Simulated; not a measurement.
# Pt2Ba2, r2SCAN: a self-consistent calculation at fixed positions

Program: an electronic-structure code (development build), plane waves with its own PAW datasets. The cell is strained, with displaced atoms. It was generated, and needn't be a real material.

## Input

Lengths are in Å, energies in eV and positions fractional. Keys for the starting density, mixing and convergence are left out.

```yaml
crystal:
  lattice:
    - [2.412382, 4.234343, 0.0636]
    - [-2.507924, 4.289504, -0.058483]
    - [0.130847, 0.003166, 5.348601]
  atoms:
    - { symbol: Pt, position: [0.005381, 0.001233, 0.996002] }
    - { symbol: Pt, position: [0.996426, 0.999462, 0.509275] }
    - { symbol: Ba, position: [0.329777, 0.330334, 0.260871] }
    - { symbol: Ba, position: [0.658478, 0.67569, 0.754912] }
kpoints:
  mp_grid: { grid: [4, 4, 4], shift: [0.0, 0.5, 0.0] }
magnetization:
  spin_polarized: false
scf:
  occupations: { method: fermi_dirac, width: 0.0117 }
  lower_state_search: "off"
hamiltonian:
  pseudopotentials: { kind: paw }
  xc: r2scan
basis:
  ecutwfc: 500
```

## Result

- Free energy: -37005.8633 eV per cell, -9251.4658 eV per atom (its zero depends on the PAW datasets)
- Energy extrapolated to zero smearing: -37005.8633 eV per cell
- Valence electrons: 56
- k-points at the start of the run: 32
- Spin: not polarised

Electrons near each atom are the smooth valence density's integral over a sphere (radii in Å: Pt 1.40, Ba 1.40). The spheres may overlap, only waves up to 11 Å⁻¹ are summed, and the values aren't ionic charges.

| Atom | Electrons |
|---|---|
| Pt 1 | 17.13 |
| Pt 2 | 17.14 |
| Ba 3 | 7.46 |
| Ba 4 | 7.47 |

Long-wave Fourier components of the smooth valence density, as the integral over the cell of the density times exp(-iG·r), in electrons:

| h k l | d, Å | Re | Im |
|---|---|---|---|
| 0 0 1 | 5.344 | -0.23 | 1.28 |
| 0 1 0 | 4.300 | 23.0 | 0.04 |
| 1 1 0 | 4.261 | 22.3 | -0.33 |
| 1 0 0 | 4.217 | 22.3 | -0.37 |
| 0 1 -1 | 3.421 | 7.61 | -0.91 |
| 1 0 1 | 3.382 | -7.14 | 0.41 |
| 1 1 1 | 3.335 | 7.11 | -0.05 |
| 1 1 -1 | 3.328 | -6.90 | -2.27 |
| 0 1 1 | 3.283 | -6.97 | 1.33 |
| 1 0 -1 | 3.243 | 6.84 | -1.05 |
| 0 0 2 | 2.672 | 13.8 | -0.10 |
| 1 2 0 | 2.484 | 22.0 | -0.18 |
| 1 -1 0 | 2.458 | 21.6 | 0.17 |
| 2 1 0 | 2.436 | 21.2 | -0.01 |

This state isn't known to be the ground state.
